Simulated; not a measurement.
# Mn2O4, r2SCAN: a self-consistent calculation at fixed positions

Program: an electronic-structure code (development build), plane waves with its own PAW datasets. The cell is a known structure type with other elements put in, at an estimated volume. It was generated, and needn't be a real material.

## Input

Lengths are in Å, energies in eV and positions fractional. Keys for the starting density, mixing and convergence are left out.

```yaml
crystal:
  lattice:
    - [4.42104311, 0.0, 0.0]
    - [0.0, 4.42104311, 0.0]
    - [0.0, 0.0, 2.9061801]
  atoms:
    - { symbol: Mn, position: [0.0, 0.0, 0.0], spin: 3.0 }
    - { symbol: Mn, position: [0.5, 0.5, 0.5], spin: -3.0 }
    - { symbol: O, position: [0.304, 0.304, 0.0] }
    - { symbol: O, position: [0.696, 0.696, 0.0] }
    - { symbol: O, position: [0.804, 0.196, 0.5] }
    - { symbol: O, position: [0.196, 0.804, 0.5] }
kpoints:
  mp_grid: { grid: [4, 4, 6], shift: [0.5, 0.5, 0.5] }
magnetization:
  spin_polarized: true
scf:
  occupations: { method: fermi_dirac }
hamiltonian:
  pseudopotentials: { kind: paw }
  xc: r2scan
basis:
  ecutwfc: 500
```

## Result

- Free energy: -10083.9222 eV per cell, -1680.6537 eV per atom (its zero depends on the PAW datasets)
- Energy extrapolated to zero smearing: -10083.9200 eV per cell
- Valence electrons: 54
- k-points at the start of the run: 18
- Spin: collinear
- Total spin moment of the cell: about 0.0 μB

Electrons near each atom are the smooth valence density's integral over a sphere (radii in Å: Mn 1.40, O 0.95). The spheres may overlap, only waves up to 11 Å⁻¹ are summed, and the values aren't ionic charges. The spin moments are the program's own, from other spheres that don't overlap.

| Atom | Electrons | Spin moment, μB |
|---|---|---|
| Mn 1 | 15.71 | 2.44 |
| Mn 2 | 15.71 | -2.44 |
| O 3 | 5.76 | -0.04 |
| O 4 | 5.76 | -0.04 |
| O 5 | 5.76 | 0.04 |
| O 6 | 5.76 | 0.04 |

Long-wave Fourier components of the smooth valence density, as its integral over the cell times exp(-iG·r), in electrons:

| h k l | d, Å | Re | Im |
|---|---|---|---|
| 1 1 0 | 3.126 | 22.7 | 0.00 |
| 1 -1 0 | 3.126 | 22.7 | 0.00 |
| 0 1 1 | 2.429 | 12.5 | 0.00 |
| 0 1 -1 | 2.429 | 12.5 | 0.00 |
| 1 0 1 | 2.429 | 12.5 | 0.00 |
| 1 0 -1 | 2.429 | 12.5 | 0.00 |
| 0 2 0 | 2.211 | 5.73 | 0.00 |
| 2 0 0 | 2.211 | 5.73 | 0.00 |
| 1 1 1 | 2.128 | -11.7 | 0.00 |
| 1 1 -1 | 2.128 | -11.7 | 0.00 |
| 1 -1 1 | 2.128 | 11.7 | 0.00 |
| 1 -1 -1 | 2.128 | 11.7 | 0.00 |
| 1 2 0 | 1.977 | 7.09 | 0.00 |
| 1 -2 0 | 1.977 | -7.09 | 0.00 |

This state isn't known to be the ground state.
